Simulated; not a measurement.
# Mg2S2, a composed functional: a self-consistent calculation at fixed positions

Program: an electronic-structure code (development build), plane waves with its own PAW datasets. The cell is a known structure type with other elements put in, at an estimated volume. It was generated, and needn't be a real material.

## Input

Lengths are in Å, energies in eV and positions fractional. Keys for the starting density, mixing and convergence are left out.

```yaml
crystal:
  lattice:
    - [2.039078, 3.531783, 0.0]
    - [-2.039078, 3.531783, 0.0]
    - [0.0, 0.0, 6.613471]
  atoms:
    - { symbol: Mg, position: [0.33333, 0.33334, 0.0] }
    - { symbol: Mg, position: [0.66666, 0.66667, 0.5] }
    - { symbol: S, position: [0.33333, 0.33334, 0.385] }
    - { symbol: S, position: [0.66666, 0.66667, 0.885] }
kpoints:
  mp_grid: { grid: [5, 5, 3], shift: [0.0, 0.0, 0.5] }
magnetization:
  spin_polarized: false
scf:
  occupations: { method: fermi_dirac }
  lower_state_search: "off"
hamiltonian:
  pseudopotentials: { kind: paw }
  xc: { exchange: r2scan, correlation: pbesol }
basis:
  ecutwfc: 500
```

## Result

- Free energy: -5680.9251 eV per cell, -1420.2313 eV per atom (its zero depends on the PAW datasets)
- Energy extrapolated to zero smearing: -5680.9251 eV per cell
- Valence electrons: 32
- k-points at the start of the run: 10
- Spin: not polarised

Electrons near each atom are the smooth valence density's integral over a sphere (radii in Å: Mg 1.40, S 1.32). The spheres may overlap, only waves up to 11 Å⁻¹ are summed, and the values aren't ionic charges.

| Atom | Electrons |
|---|---|
| Mg 1 | 8.96 |
| Mg 2 | 8.96 |
| S 3 | 5.47 |
| S 4 | 5.47 |

Long-wave Fourier components of the smooth valence density, as its integral over the cell times exp(-iG·r), in electrons:

| h k l | d, Å | Re | Im |
|---|---|---|---|
| 0 1 0 | 3.532 | -11.0 | 0.00 |
| 1 0 0 | 3.532 | -11.0 | 0.00 |
| 1 1 0 | 3.532 | -11.0 | 0.00 |
| 0 0 2 | 3.307 | 15.5 | 6.34 |
| 0 1 1 | 3.115 | -3.32 | -8.65 |
| 0 1 -1 | 3.115 | 3.32 | -8.65 |
| 1 0 1 | 3.115 | -3.32 | -8.65 |
| 1 0 -1 | 3.115 | 3.32 | -8.65 |
| 1 1 1 | 3.115 | 3.32 | 8.65 |
| 1 1 -1 | 3.115 | -3.32 | 8.65 |
| 0 1 2 | 2.414 | -6.65 | -1.57 |
| 0 1 -2 | 2.414 | -6.65 | 1.57 |
| 1 0 2 | 2.414 | -6.65 | -1.57 |
| 1 0 -2 | 2.414 | -6.65 | 1.57 |

This state isn't known to be the ground state.
